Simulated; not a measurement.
# Ti4C2S2, PBEsol with spin-orbit coupling: a self-consistent calculation at fixed positions

Program: an electronic-structure code (development build), plane waves with its own PAW datasets. The cell is strained, with displaced atoms. It was generated, and needn't be a real material.

## Input

Lengths are in Å, energies in eV and positions fractional. Keys for the starting density, mixing and convergence are left out.

```yaml
crystal:
  lattice:
    - [1.587341, 2.870625, -0.012232]
    - [-1.555698, 2.852356, -0.014246]
    - [0.007027, -0.053338, 11.254238]
  atoms:
    - { symbol: Ti, position: [0.333362, 0.311952, 0.100692], spin: 1, spin_axis: [0.00062, -0.00474, 0.99999] }
    - { symbol: Ti, position: [0.653594, 0.677987, 0.597839], spin: 1, spin_axis: [0.00062, -0.00474, 0.99999] }
    - { symbol: Ti, position: [0.326126, 0.324945, 0.399494], spin: 1, spin_axis: [0.00062, -0.00474, 0.99999] }
    - { symbol: Ti, position: [0.659974, 0.647428, 0.899871], spin: 1, spin_axis: [0.00062, -0.00474, 0.99999] }
    - { symbol: C, position: [0.021167, 0.011387, 0.997038] }
    - { symbol: C, position: [0.001918, 0.992885, 0.496335] }
    - { symbol: S, position: [0.67591, 0.658751, 0.251424] }
    - { symbol: S, position: [0.352078, 0.321285, 0.753331] }
kpoints:
  mp_grid: { grid: [6, 7, 2], shift: [0.0, 0.5, 0.5] }
magnetization:
  noncollinear: true
  spin_orbit: true
scf:
  occupations: { method: fermi_dirac }
hamiltonian:
  pseudopotentials: { kind: paw_fr }
  xc: pbesol
basis:
  ecutwfc: 420
```

## Result

- Free energy: -12169.7242 eV per cell, -1521.2155 eV per atom (its zero depends on the PAW datasets)
- Energy extrapolated to zero smearing: -12169.6892 eV per cell
- Valence electrons: 68
- k-points at the start of the run: 84
- Spin: spinor wavefunctions, with every site's spin moment under 0.01 μB

Electrons near each atom are the smooth valence density's integral over a sphere (radii in Å: Ti 1.40, C 1.06, S 1.32). The spheres may overlap, only waves up to 11 Å⁻¹ are summed, and the values aren't ionic charges.

| Atom | Electrons |
|---|---|
| Ti 1 | 11.26 |
| Ti 2 | 11.25 |
| Ti 3 | 11.36 |
| Ti 4 | 11.39 |
| C 5 | 3.89 |
| C 6 | 3.88 |
| S 7 | 5.59 |
| S 8 | 5.57 |

Long-wave Fourier components of the smooth valence density, as its integral over the cell times exp(-iG·r), in electrons:

| h k l | d, Å | Re | Im |
|---|---|---|---|
| 0 0 1 | 11.254 | -0.04 | -0.21 |
| 0 0 2 | 5.627 | 10.2 | 0.67 |
| 0 0 3 | 3.751 | -0.52 | 0.12 |
| 1 1 0 | 2.861 | -12.1 | -1.76 |
| 0 0 4 | 2.813 | -13.0 | -0.21 |
| 1 1 -1 | 2.779 | -9.13 | -2.49 |
| 1 0 0 | 2.768 | -12.0 | -0.71 |
| 1 1 1 | 2.767 | 10.3 | 0.66 |
| 0 1 0 | 2.742 | -10.4 | -0.99 |
| 1 0 -1 | 2.690 | 9.66 | 0.74 |
| 1 0 1 | 2.686 | -9.73 | -0.95 |
| 0 1 -1 | 2.667 | 9.45 | -0.53 |
| 0 1 1 | 2.660 | -10.4 | -1.58 |
| 1 1 -2 | 2.560 | 1.41 | -2.11 |

This state isn't known to be the ground state.
